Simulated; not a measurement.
# S2KCr, r2SCAN: a self-consistent calculation at fixed positions

Program: an electronic-structure code (development build), plane waves with its own PAW datasets. The cell matches entry 1538538 of the Crystallography Open Database, at 1.002 times its volume per atom.

## Input

Lengths are in Å, energies in eV and positions fractional. Keys for the starting density, mixing and convergence are left out.

```yaml
crystal:
  lattice:
    - [1.8099444, 1.04497525, 7.05701223]
    - [-1.8099444, 1.04497525, 7.05701223]
    - [0.0, -2.08994049, 7.05701223]
  atoms:
    - { symbol: S, position: [0.276, 0.276, 0.276] }
    - { symbol: S, position: [0.724, 0.724, 0.724] }
    - { symbol: K, position: [0.5, 0.5, 0.5] }
    - { symbol: Cr, position: [0.0, 0.0, 0.0] }
kpoints:
  mp_grid: { grid: [6, 6, 6], shift: [0.0, 0.0, 0.0] }
magnetization:
  spin_polarized: false
scf:
  occupations: { method: fermi_dirac, width: 0.0891 }
  lower_state_search: "off"
hamiltonian:
  pseudopotentials: { kind: paw }
  xc: r2scan
basis:
  ecutwfc: 500
```

## Result

- Free energy: -6739.6052 eV per cell, -1684.9013 eV per atom (its zero depends on the PAW datasets)
- Energy extrapolated to zero smearing: -6739.5207 eV per cell
- Valence electrons: 35
- k-points at the start of the run: 32
- Spin: not polarised

Electrons near each atom are the smooth valence density's integral over a sphere (radii in Å: S 1.32, K 1.40, Cr 1.40). The spheres may overlap, only waves up to 11 Å⁻¹ are summed, and the values aren't ionic charges.

| Atom | Electrons |
|---|---|
| S 1 | 5.44 |
| S 2 | 5.44 |
| K 3 | 7.88 |
| Cr 4 | 13.39 |

Long-wave Fourier components of the smooth valence density, as its integral over the cell times exp(-iG·r), in electrons:

| h k l | d, Å | Re | Im |
|---|---|---|---|
| 1 1 1 | 7.057 | 9.94 | 0.00 |
| 2 2 2 | 3.529 | 12.0 | 0.00 |
| 0 0 1 | 3.101 | 3.43 | 0.00 |
| 0 1 0 | 3.101 | 3.43 | 0.00 |
| 1 0 0 | 3.101 | 3.43 | 0.00 |
| 0 1 1 | 3.006 | 9.34 | 0.00 |
| 1 0 1 | 3.006 | 9.34 | 0.00 |
| 1 1 0 | 3.006 | 9.34 | 0.00 |
| 1 1 2 | 2.697 | 16.6 | 0.00 |
| 1 2 1 | 2.697 | 16.6 | 0.00 |
| 2 1 1 | 2.697 | 16.6 | 0.00 |
| 1 2 2 | 2.519 | 1.37 | 0.00 |
| 2 1 2 | 2.519 | 1.37 | 0.00 |
| 2 2 1 | 2.519 | 1.37 | 0.00 |

This state isn't known to be the ground state.
